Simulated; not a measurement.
# Lu2Dy4Ga4, PBE: a self-consistent calculation at fixed positions

Program: an electronic-structure code (development build), plane waves with its own PAW datasets. The cell is a known structure type with other elements put in, then strained and with its atoms displaced. It was generated, and needn't be a real material.

## Input

Lengths are in Å, energies in eV and positions fractional. Keys for the starting density, mixing and convergence are left out.

```yaml
crystal:
  lattice:
    - [7.513329, -0.000727, -0.008682]
    - [-0.000727, 7.557342, -0.018616]
    - [-0.005097, -0.010929, 4.42486]
  atoms:
    - { symbol: Lu, position: [0.991761, 0.020492, 0.014166] }
    - { symbol: Lu, position: [0.515448, 0.485701, 0.961189] }
    - { symbol: Dy, position: [0.165358, 0.682216, 0.477297] }
    - { symbol: Dy, position: [0.293972, 0.152477, 0.531447] }
    - { symbol: Dy, position: [0.82469, 0.351814, 0.491101] }
    - { symbol: Dy, position: [0.665861, 0.805038, 0.470916] }
    - { symbol: Ga, position: [0.357545, 0.896326, 0.999966] }
    - { symbol: Ga, position: [0.136853, 0.411058, 0.011194] }
    - { symbol: Ga, position: [0.604123, 0.133989, 0.02671] }
    - { symbol: Ga, position: [0.885216, 0.607156, 0.033554] }
kpoints:
  mp_grid: { grid: [3, 3, 4], shift: [0.5, 0.0, 0.5] }
magnetization:
  spin_polarized: false
scf:
  occupations: { method: fermi_dirac }
  lower_state_search: "off"
hamiltonian:
  pseudopotentials: { kind: paw }
  xc: pbe
basis:
  ecutwfc: 420
```

## Result

- Free energy: -87008.1643 eV per cell, -8700.8164 eV per atom (its zero depends on the PAW datasets)
- Energy extrapolated to zero smearing: -87006.5951 eV per cell
- Valence electrons: 182
- k-points at the start of the run: 18
- Spin: not polarised

Electrons near each atom are the smooth valence density's integral over a sphere (radii in Å: Lu 1.40, Dy 1.40, Ga 1.40). The spheres may overlap, only waves up to 11 Å⁻¹ are summed, and the values aren't ionic charges.

| Atom | Electrons |
|---|---|
| Lu 1 | 22.83 |
| Lu 2 | 22.86 |
| Dy 3 | 17.90 |
| Dy 4 | 17.91 |
| Dy 5 | 17.92 |
| Dy 6 | 17.84 |
| Ga 7 | 12.16 |
| Ga 8 | 12.20 |
| Ga 9 | 12.12 |
| Ga 10 | 12.26 |

Long-wave Fourier components of the smooth valence density, as its integral over the cell times exp(-iG·r), in electrons:

| h k l | d, Å | Re | Im |
|---|---|---|---|
| 0 1 0 | 7.557 | -3.93 | -1.41 |
| 1 0 0 | 7.513 | 3.22 | -1.09 |
| 1 -1 0 | 5.329 | 4.60 | -9.86 |
| 1 1 0 | 5.328 | 4.55 | -8.95 |
| 0 0 1 | 4.425 | 21.1 | -4.67 |
| 0 1 -1 | 3.827 | -5.69 | -4.89 |
| 1 0 -1 | 3.817 | -8.10 | 8.64 |
| 0 1 1 | 3.810 | 6.35 | -11.0 |
| 1 0 1 | 3.809 | 3.09 | -7.30 |
| 0 2 0 | 3.779 | 15.9 | -3.95 |
| 2 0 0 | 3.757 | 2.82 | -7.63 |
| 1 1 -1 | 3.413 | 25.4 | 4.75 |
| 1 -1 1 | 3.407 | 26.5 | 7.52 |
| 1 -1 -1 | 3.401 | 20.2 | -7.69 |

This state isn't known to be the ground state.
